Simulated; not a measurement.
# HgB2S4, BLYP: a self-consistent calculation at fixed positions

Program: an electronic-structure code (development build), plane waves with its own PAW datasets. The cell is a known structure type with other elements put in, at an estimated volume. It was generated, and needn't be a real material.

## Input

Lengths are in Å, energies in eV and positions fractional. Keys for the starting density, mixing and convergence are left out.

```yaml
crystal:
  lattice:
    - [0.0, 5.222986, 0.0]
    - [5.222986, 0.0, 0.0]
    - [2.611493, 2.611493, -4.852393]
  atoms:
    - { symbol: Hg, position: [0.0, 0.0, 0.0] }
    - { symbol: B, position: [0.5, 0.5, 0.0] }
    - { symbol: B, position: [0.75, 0.25, 0.5] }
    - { symbol: S, position: [0.4049, 0.4092, 0.7252] }
    - { symbol: S, position: [0.5908, 0.1301, 0.2748] }
    - { symbol: S, position: [0.8699, 0.8656, 0.7252] }
    - { symbol: S, position: [0.1344, 0.5951, 0.2748] }
kpoints:
  mp_grid: { grid: [4, 4, 4], shift: [0.0, 0.0, 0.5] }
magnetization:
  spin_polarized: false
scf:
  occupations: { method: fermi_dirac, width: 0.0137 }
  lower_state_search: "off"
hamiltonian:
  pseudopotentials: { kind: paw }
  xc: blyp
basis:
  ecutwfc: 420
```

## Result

- Free energy: -17779.3959 eV per cell, -2539.9137 eV per atom (its zero depends on the PAW datasets)
- Energy extrapolated to zero smearing: -17779.3959 eV per cell
- Valence electrons: 50
- k-points at the start of the run: 12
- Spin: not polarised

Electrons near each atom are the smooth valence density's integral over a sphere (radii in Å: Hg 1.40, B 1.15, S 1.32). The spheres may overlap, only waves up to 11 Å⁻¹ are summed, and the values aren't ionic charges.

| Atom | Electrons |
|---|---|
| Hg 1 | 18.88 |
| B 2 | 2.45 |
| B 3 | 2.45 |
| S 4 | 5.34 |
| S 5 | 5.34 |
| S 6 | 5.34 |
| S 7 | 5.34 |

Long-wave Fourier components of the smooth valence density, as its integral over the cell times exp(-iG·r), in electrons:

| h k l | d, Å | Re | Im |
|---|---|---|---|
| 0 0 1 | 4.852 | 13.6 | 0.00 |
| 0 1 0 | 4.599 | 12.7 | -1.77 |
| 0 1 1 | 4.599 | 12.7 | 1.77 |
| 1 0 0 | 4.599 | 12.7 | 1.77 |
| 1 0 1 | 4.599 | 12.7 | -1.77 |
| 1 1 1 | 3.693 | 14.5 | 0.00 |
| 1 -1 0 | 3.693 | 14.5 | 0.00 |
| 1 1 0 | 2.939 | 14.7 | 9.79 |
| 1 1 2 | 2.939 | 14.7 | -9.79 |
| 1 -1 1 | 2.939 | 14.7 | 9.79 |
| 1 -1 -1 | 2.939 | 14.7 | -9.79 |
| 0 1 2 | 2.750 | 11.5 | -0.94 |
| 0 1 -1 | 2.750 | 11.5 | 0.94 |
| 1 0 2 | 2.750 | 11.5 | 0.94 |

This state isn't known to be the ground state.
